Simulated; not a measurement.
# PtTb2Si4Hg6, r2SCAN: a self-consistent calculation at fixed positions

Program: an electronic-structure code (development build), plane waves with its own PAW datasets. The cell is a known structure type with other elements put in, then strained and with its atoms displaced. It was generated, and needn't be a real material.

## Input

Lengths are in Å, energies in eV and positions fractional. Keys for the starting density, mixing and convergence are left out.

```yaml
crystal:
  lattice:
    - [4.537882, -0.056656, 0.037397]
    - [-2.318006, 4.041954, -0.031641]
    - [-2.132298, 1.305063, 18.905002]
  atoms:
    - { symbol: Pt, position: [0.053781, 0.021974, 0.002487] }
    - { symbol: Tb, position: [0.417506, 0.550228, 0.30369] }
    - { symbol: Tb, position: [0.594247, 0.4279, 0.699636] }
    - { symbol: Si, position: [0.174015, 0.881943, 0.414892] }
    - { symbol: Si, position: [0.880253, 0.114571, 0.593] }
    - { symbol: Hg, position: [0.666521, 0.308735, 0.040748] }
    - { symbol: Hg, position: [0.334404, 0.675001, 0.947596] }
    - { symbol: Hg, position: [0.81431, 0.206719, 0.440502] }
    - { symbol: Hg, position: [0.174823, 0.862893, 0.550299] }
    - { symbol: Si, position: [0.770629, 0.290292, 0.204138] }
    - { symbol: Si, position: [0.295293, 0.725217, 0.79214] }
    - { symbol: Hg, position: [0.975159, 0.90036, 0.146837] }
    - { symbol: Hg, position: [0.897969, 0.027414, 0.850845] }
kpoints:
  mp_grid: { grid: [5, 5, 1], shift: [0.5, 0.0, 0.5] }
magnetization:
  spin_polarized: false
scf:
  occupations: { method: fermi_dirac, width: 0.0134 }
  lower_state_search: standard
hamiltonian:
  pseudopotentials: { kind: paw }
  xc: r2scan
basis:
  ecutwfc: 500
```

## Result

- Free energy: -117960.6012 eV per cell, -9073.8924 eV per atom (its zero depends on the PAW datasets)
- Energy extrapolated to zero smearing: -117960.5981 eV per cell
- Valence electrons: 192
- k-points at the start of the run: 13
- Spin: not polarised

Electrons near each atom are the smooth valence density's integral over a sphere (radii in Å: Pt 1.40, Tb 1.40, Si 1.40, Hg 1.40). The spheres may overlap, only waves up to 11 Å⁻¹ are summed, and the values aren't ionic charges.

| Atom | Electrons |
|---|---|
| Pt 1 | 17.06 |
| Tb 2 | 16.61 |
| Tb 3 | 16.61 |
| Si 4 | 3.20 |
| Si 5 | 3.12 |
| Hg 6 | 18.66 |
| Hg 7 | 18.58 |
| Hg 8 | 18.65 |
| Hg 9 | 18.69 |
| Si 10 | 3.02 |
| Si 11 | 3.08 |
| Hg 12 | 18.57 |
| Hg 13 | 18.57 |

Long-wave Fourier components of the smooth valence density, as its integral over the cell times exp(-iG·r), in electrons:

| h k l | d, Å | Re | Im |
|---|---|---|---|
| 0 0 1 | 18.926 | 25.6 | 0.52 |
| 0 0 2 | 9.463 | 35.8 | 3.58 |
| 0 0 3 | 6.309 | 10.5 | -1.64 |
| 0 0 4 | 4.731 | 12.9 | 0.96 |
| 0 1 0 | 4.004 | 18.6 | -1.02 |
| 1 -1 -1 | 3.977 | 16.7 | 7.22 |
| 0 1 1 | 3.970 | 9.93 | 7.67 |
| 1 -1 0 | 3.962 | 14.0 | -3.16 |
| 1 0 0 | 3.902 | 15.7 | 7.77 |
| 0 1 -1 | 3.868 | 10.2 | 0.47 |
| 1 0 -1 | 3.866 | 8.19 | 5.59 |
| 1 -1 -2 | 3.825 | 23.9 | -0.43 |
| 1 -1 1 | 3.786 | 24.8 | 3.27 |
| 0 0 5 | 3.785 | -1.16 | 1.32 |

This state isn't known to be the ground state.
